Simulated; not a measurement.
# Pb6Th2, r2SCAN: a self-consistent calculation at fixed positions

Program: an electronic-structure code (development build), plane waves with its own PAW datasets. The cell is strained, with displaced atoms. It was generated, and needn't be a real material.

## Input

Lengths are in Å, energies in eV and positions fractional. Keys for the starting density, mixing and convergence are left out.

```yaml
crystal:
  lattice:
    - [4.829436, 0.067669, -5.009043]
    - [0.077274, 4.817695, 0.009605]
    - [4.734446, 0.086879, 4.914053]
  atoms:
    - { symbol: Pb, position: [0.229132, 0.500616, 0.753725] }
    - { symbol: Pb, position: [0.7584, 0.501214, 0.255994] }
    - { symbol: Pb, position: [0.018999, 0.990965, 0.49129] }
    - { symbol: Pb, position: [0.490656, 0.986093, 0.005307] }
    - { symbol: Pb, position: [0.243896, 0.463196, 0.23514] }
    - { symbol: Pb, position: [0.748571, 0.541965, 0.752083] }
    - { symbol: Th, position: [0.005703, 0.995695, 0.023806] }
    - { symbol: Th, position: [0.503506, 0.996456, 0.510658] }
kpoints:
  mp_grid: { grid: [3, 4, 3], shift: [0.0, 0.5, 0.5] }
magnetization:
  spin_polarized: false
scf:
  occupations: { method: fermi_dirac, width: 0.0167 }
  lower_state_search: "off"
hamiltonian:
  pseudopotentials: { kind: paw }
  xc: r2scan
basis:
  ecutwfc: 500
```

## Result

- Free energy: -98016.1758 eV per cell, -12252.0220 eV per atom (its zero depends on the PAW datasets)
- Energy extrapolated to zero smearing: -98016.1716 eV per cell
- Valence electrons: 108
- k-points at the start of the run: 18
- Spin: not polarised

Electrons near each atom are the smooth valence density's integral over a sphere (radii in Å: Pb 1.40, Th 1.40). The spheres may overlap, only waves up to 11 Å⁻¹ are summed, and the values aren't ionic charges.

| Atom | Electrons |
|---|---|
| Pb 1 | 12.11 |
| Pb 2 | 12.11 |
| Pb 3 | 12.15 |
| Pb 4 | 12.12 |
| Pb 5 | 12.17 |
| Pb 6 | 12.13 |
| Th 7 | 8.53 |
| Th 8 | 8.48 |

Long-wave Fourier components of the smooth valence density, as its integral over the cell times exp(-iG·r), in electrons:

| h k l | d, Å | Re | Im |
|---|---|---|---|
| 1 0 0 | 6.952 | 2.54 | -2.21 |
| 0 0 1 | 6.817 | 1.06 | -1.79 |
| 1 0 -1 | 4.961 | -6.28 | 0.23 |
| 0 1 0 | 4.816 | -6.07 | 2.37 |
| 1 0 1 | 4.779 | -6.86 | -2.78 |
| 1 1 0 | 3.997 | -6.68 | -2.16 |
| 0 1 1 | 3.982 | -5.48 | -1.17 |
| 1 -1 0 | 3.922 | 2.56 | -1.41 |
| 0 1 -1 | 3.886 | 3.60 | 1.42 |
| 2 0 0 | 3.476 | -7.55 | -3.76 |
| 1 -1 -1 | 3.463 | -6.81 | 3.74 |
| 1 1 1 | 3.448 | -8.39 | -1.28 |
| 1 1 -1 | 3.448 | -7.21 | 2.13 |
| 0 0 2 | 3.409 | -7.77 | -2.02 |

This state isn't known to be the ground state.
